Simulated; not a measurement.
# SbSe4Na3, a composed functional: a self-consistent calculation at fixed positions

Program: an electronic-structure code (development build), plane waves with its own PAW datasets. The cell is strained, with displaced atoms. It was generated, and needn't be a real material.

## Input

Lengths are in Å, energies in eV and positions fractional. Keys for the starting density, mixing and convergence are left out.

```yaml
crystal:
  lattice:
    - [-3.688752, 3.726389, 3.822568]
    - [3.646253, -3.789424, 3.843103]
    - [3.723218, 3.82389, -3.885603]
  atoms:
    - { symbol: Sb, position: [0.008847, 0.96457, 0.977256] }
    - { symbol: Se, position: [0.40477, 0.392384, 0.381976] }
    - { symbol: Se, position: [0.617348, 0.970812, 0.960542] }
    - { symbol: Se, position: [0.074299, 0.020913, 0.667016] }
    - { symbol: Se, position: [0.997721, 0.665219, 0.013619] }
    - { symbol: Na, position: [0.974556, 0.543963, 0.498181] }
    - { symbol: Na, position: [0.473746, 0.996381, 0.446667] }
    - { symbol: Na, position: [0.471866, 0.520376, 0.976438] }
kpoints:
  mp_grid: { grid: [4, 4, 4], shift: [0.0, 0.0, 0.0] }
magnetization:
  spin_polarized: false
scf:
  occupations: { method: fermi_dirac }
  lower_state_search: "off"
hamiltonian:
  pseudopotentials: { kind: paw }
  xc: { exchange: rpw86, correlation: pbe }
basis:
  ecutwfc: 420
```

## Result

- Free energy: -33033.7883 eV per cell, -4129.2235 eV per atom (its zero depends on the PAW datasets)
- Energy extrapolated to zero smearing: -33033.7882 eV per cell
- Valence electrons: 106
- k-points at the start of the run: 36
- Spin: not polarised

Electrons near each atom are the smooth valence density's integral over a sphere (radii in Å: Sb 1.40, Se 1.40, Na 1.40). The spheres may overlap, only waves up to 11 Å⁻¹ are summed, and the values aren't ionic charges.

| Atom | Electrons |
|---|---|
| Sb 1 | 13.74 |
| Se 2 | 14.97 |
| Se 3 | 15.01 |
| Se 4 | 15.16 |
| Se 5 | 15.59 |
| Na 6 | 8.26 |
| Na 7 | 8.22 |
| Na 8 | 8.23 |

Long-wave Fourier components of the smooth valence density, as the integral over the cell of the density times exp(-iG·r), in electrons:

| h k l | d, Å | Re | Im |
|---|---|---|---|
| 0 1 -1 | 5.423 | 16.2 | 1.73 |
| 1 0 -1 | 5.342 | 12.4 | -1.72 |
| 1 0 0 | 5.335 | 8.88 | -6.70 |
| 0 0 1 | 5.297 | 14.7 | 5.11 |
| 0 1 0 | 5.283 | 14.0 | 9.95 |
| 1 -1 0 | 5.249 | 16.1 | -12.1 |
| 1 1 -1 | 3.832 | -6.28 | 4.81 |
| 1 -1 1 | 3.775 | 0.70 | 10.3 |
| 1 -1 -1 | 3.684 | 2.24 | -0.33 |
| 1 1 -2 | 3.134 | 1.63 | 28.7 |
| 0 1 -2 | 3.109 | -6.95 | 23.8 |
| 0 2 -1 | 3.100 | -7.93 | -17.7 |
| 2 0 -1 | 3.090 | -9.51 | -19.1 |
| 1 -2 1 | 3.078 | -0.60 | 20.6 |

This state isn't known to be the ground state.
